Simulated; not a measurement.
# K2Nd2Si2S8, r2SCAN: a self-consistent calculation at fixed positions

Program: an electronic-structure code (development build), plane waves with its own PAW datasets. The cell is a known structure type with other elements put in, then strained and with its atoms displaced. It was generated, and needn't be a real material.

## Input

Lengths are in Å, energies in eV and positions fractional. Keys for the starting density, mixing and convergence are left out.

```yaml
crystal:
  lattice:
    - [6.132277, 0.061788, -0.00937]
    - [0.064145, 6.598409, 0.001158]
    - [-2.59578, -0.024594, 8.161893]
  atoms:
    - { symbol: K, position: [0.266092, 0.165993, 0.048379] }
    - { symbol: K, position: [0.723843, 0.696723, 0.944886] }
    - { symbol: Nd, position: [0.221455, 0.172987, 0.559695] }
    - { symbol: Nd, position: [0.758625, 0.673079, 0.439984] }
    - { symbol: Si, position: [0.247771, 0.683082, 0.330517] }
    - { symbol: Si, position: [0.758914, 0.175654, 0.676337] }
    - { symbol: S, position: [0.017801, 0.437407, 0.29488] }
    - { symbol: S, position: [0.975718, 0.950362, 0.69704] }
    - { symbol: S, position: [0.994259, 0.921245, 0.301565] }
    - { symbol: S, position: [0.0032, 0.441177, 0.701882] }
    - { symbol: S, position: [0.574164, 0.199718, 0.843932] }
    - { symbol: S, position: [0.413487, 0.69812, 0.160315] }
    - { symbol: S, position: [0.459971, 0.768237, 0.579397] }
    - { symbol: S, position: [0.58434, 0.283028, 0.444485] }
kpoints:
  mp_grid: { grid: [3, 3, 3], shift: [0.0, 0.0, 0.0] }
magnetization:
  spin_polarized: false
scf:
  occupations: { method: fermi_dirac, width: 0.015 }
  lower_state_search: standard
hamiltonian:
  pseudopotentials: { kind: paw }
  xc: r2scan
basis:
  ecutwfc: 500
```

## Result

- Free energy: -26314.3426 eV per cell, -1879.5959 eV per atom (its zero depends on the PAW datasets)
- Energy extrapolated to zero smearing: -26314.3313 eV per cell
- Valence electrons: 102
- k-points at the start of the run: 14
- Spin: not polarised

Electrons near each atom are the smooth valence density's integral over a sphere (radii in Å: K 1.40, Nd 1.40, Si 1.40, S 1.32). The spheres may overlap, only waves up to 11 Å⁻¹ are summed, and the values aren't ionic charges.

| Atom | Electrons |
|---|---|
| K 1 | 7.82 |
| K 2 | 7.82 |
| Nd 3 | 11.61 |
| Nd 4 | 11.70 |
| Si 5 | 4.22 |
| Si 6 | 4.43 |
| S 7 | 5.52 |
| S 8 | 5.70 |
| S 9 | 5.55 |
| S 10 | 5.48 |
| S 11 | 5.51 |
| S 12 | 5.57 |
| S 13 | 5.51 |
| S 14 | 5.57 |

Long-wave Fourier components of the smooth valence density, as its integral over the cell times exp(-iG·r), in electrons:

| h k l | d, Å | Re | Im |
|---|---|---|---|
| 0 0 1 | 8.158 | -21.3 | 0.99 |
| 0 1 0 | 6.597 | 0.77 | 0.90 |
| 1 0 0 | 5.840 | 2.83 | 1.32 |
| 1 0 -1 | 5.629 | -1.79 | -1.12 |
| 0 1 1 | 5.131 | 12.3 | 7.06 |
| 0 1 -1 | 5.129 | -9.52 | -6.47 |
| 1 1 0 | 4.415 | -17.4 | -12.1 |
| 1 -1 0 | 4.332 | 18.6 | -8.55 |
| 1 1 -1 | 4.321 | 2.07 | 6.07 |
| 1 -1 -1 | 4.245 | -3.13 | 2.90 |
| 1 0 1 | 4.184 | -9.37 | -1.93 |
| 0 0 2 | 4.079 | 9.93 | -0.34 |
| 1 0 -2 | 3.957 | 7.03 | 1.16 |
| 1 1 1 | 3.556 | -0.45 | 1.26 |

This state isn't known to be the ground state.
